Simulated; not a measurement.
# La4Zn4, r2SCAN: a self-consistent calculation at fixed positions

Program: an electronic-structure code (development build), plane waves with its own PAW datasets. The cell is strained, with displaced atoms. It was generated, and needn't be a real material.

## Input

Lengths are in Å, energies in eV and positions fractional. Keys for the starting density, mixing and convergence are left out.

```yaml
crystal:
  lattice:
    - [3.907305, -0.092384, -3.944113]
    - [-0.096821, 7.840409, 0.087946]
    - [3.740147, -0.004437, 3.776956]
  atoms:
    - { symbol: La, position: [0.030658, 0.995281, 0.978505] }
    - { symbol: La, position: [0.012167, 0.489255, 0.023939] }
    - { symbol: La, position: [0.540889, 0.99282, 0.487543] }
    - { symbol: La, position: [0.463041, 0.499045, 0.518526] }
    - { symbol: Zn, position: [0.987283, 0.253987, 0.507953] }
    - { symbol: Zn, position: [0.996015, 0.729126, 0.530725] }
    - { symbol: Zn, position: [0.542847, 0.252661, 0.997674] }
    - { symbol: Zn, position: [0.458428, 0.746773, 0.979727] }
kpoints:
  mp_grid: { grid: [3, 3, 4], shift: [0.5, 0.0, 0.0] }
magnetization:
  spin_polarized: false
scf:
  occupations: { method: fermi_dirac, width: 0.0186 }
  lower_state_search: "off"
hamiltonian:
  pseudopotentials: { kind: paw }
  xc: r2scan
basis:
  ecutwfc: 500
```

## Result

- Free energy: -38363.4124 eV per cell, -4795.4265 eV per atom (its zero depends on the PAW datasets)
- Energy extrapolated to zero smearing: -38363.4089 eV per cell
- Valence electrons: 92
- k-points at the start of the run: 19
- Spin: not polarised

Electrons near each atom are the smooth valence density's integral over a sphere (radii in Å: La 1.40, Zn 1.40). The spheres may overlap, only waves up to 11 Å⁻¹ are summed, and the values aren't ionic charges.

| Atom | Electrons |
|---|---|
| La 1 | 8.14 |
| La 2 | 8.19 |
| La 3 | 8.16 |
| La 4 | 8.17 |
| Zn 5 | 11.15 |
| Zn 6 | 11.13 |
| Zn 7 | 11.11 |
| Zn 8 | 11.15 |

Long-wave Fourier components of the smooth valence density, as its integral over the cell times exp(-iG·r), in electrons:

| h k l | d, Å | Re | Im |
|---|---|---|---|
| 0 1 0 | 7.837 | -2.19 | -0.09 |
| 1 0 0 | 5.549 | 1.02 | -0.71 |
| 0 0 1 | 5.315 | 0.06 | 4.25 |
| 1 -1 0 | 4.602 | -7.12 | 3.08 |
| 1 1 0 | 4.459 | 4.52 | 1.83 |
| 0 1 -1 | 4.403 | 3.80 | -0.61 |
| 0 1 1 | 4.395 | -1.43 | -0.03 |
| 0 2 0 | 3.919 | -15.4 | -0.38 |
| 1 0 -1 | 3.857 | -16.0 | -3.25 |
| 1 0 1 | 3.820 | -15.1 | -1.84 |
| 1 -1 -1 | 3.491 | -3.24 | -4.94 |
| 1 -1 1 | 3.467 | -2.17 | -1.37 |
| 1 1 -1 | 3.431 | 6.18 | -4.95 |
| 1 1 1 | 3.402 | 5.70 | -0.20 |

This state isn't known to be the ground state.
